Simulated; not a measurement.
# Cu2P2Na4, r2SCAN: a self-consistent calculation at fixed positions

Program: an electronic-structure code (development build), plane waves with its own PAW datasets. The cell matches entry 7221368 of the Crystallography Open Database, at 0.975 times its volume per atom.

## Input

Lengths are in Å, energies in eV and positions fractional. Keys for the starting density, mixing and convergence are left out.

```yaml
crystal:
  lattice:
    - [4.298682, 3.460761, 0.0]
    - [4.298682, -3.460761, 0.0]
    - [0.0, 0.0, -5.255597]
  atoms:
    - { symbol: Cu, position: [0.5, 0.5, 0.0] }
    - { symbol: Cu, position: [0.5, 0.5, 0.5] }
    - { symbol: P, position: [0.2405, 0.7595, 0.75] }
    - { symbol: P, position: [0.7595, 0.2405, 0.25] }
    - { symbol: Na, position: [0.6861, 0.9685, 0.75] }
    - { symbol: Na, position: [0.3139, 0.0315, 0.25] }
    - { symbol: Na, position: [0.9685, 0.6861, 0.25] }
    - { symbol: Na, position: [0.0315, 0.3139, 0.75] }
kpoints:
  mp_grid: { grid: [4, 4, 4], shift: [0.5, 0.5, 0.5] }
magnetization:
  spin_polarized: false
scf:
  occupations: { method: fermi_dirac }
  lower_state_search: "off"
hamiltonian:
  pseudopotentials: { kind: paw }
  xc: r2scan
basis:
  ecutwfc: 500
```

## Result

- Free energy: -20739.0178 eV per cell, -2592.3772 eV per atom (its zero depends on the PAW datasets)
- Energy extrapolated to zero smearing: -20739.0177 eV per cell
- Valence electrons: 84
- k-points at the start of the run: 12
- Spin: not polarised

Electrons near each atom are the smooth valence density's integral over a sphere (radii in Å: Cu 1.40, P 1.39, Na 1.40). The spheres may overlap, only waves up to 11 Å⁻¹ are summed, and the values aren't ionic charges.

| Atom | Electrons |
|---|---|
| Cu 1 | 18.76 |
| Cu 2 | 18.76 |
| P 3 | 4.64 |
| P 4 | 4.64 |
| Na 5 | 8.32 |
| Na 6 | 8.32 |
| Na 7 | 8.32 |
| Na 8 | 8.32 |

Long-wave Fourier components of the smooth valence density, as its integral over the cell times exp(-iG·r), in electrons:

| h k l | d, Å | Re | Im |
|---|---|---|---|
| 0 1 0 | 5.391 | -24.9 | 0.00 |
| 1 0 0 | 5.391 | -24.9 | 0.00 |
| 1 1 0 | 4.299 | 22.6 | 0.00 |
| 0 1 1 | 3.763 | 4.95 | 0.00 |
| 0 1 -1 | 3.763 | -4.95 | 0.00 |
| 1 0 1 | 3.763 | -4.95 | 0.00 |
| 1 0 -1 | 3.763 | 4.95 | 0.00 |
| 1 -1 0 | 3.461 | 20.3 | 0.00 |
| 1 -1 1 | 2.890 | -25.2 | 0.00 |
| 1 -1 -1 | 2.890 | 25.2 | 0.00 |
| 0 2 0 | 2.696 | 28.0 | 0.00 |
| 2 0 0 | 2.696 | 28.0 | 0.00 |
| 1 2 0 | 2.648 | -43.1 | 0.00 |
| 2 1 0 | 2.648 | -43.1 | 0.00 |

This state isn't known to be the ground state.
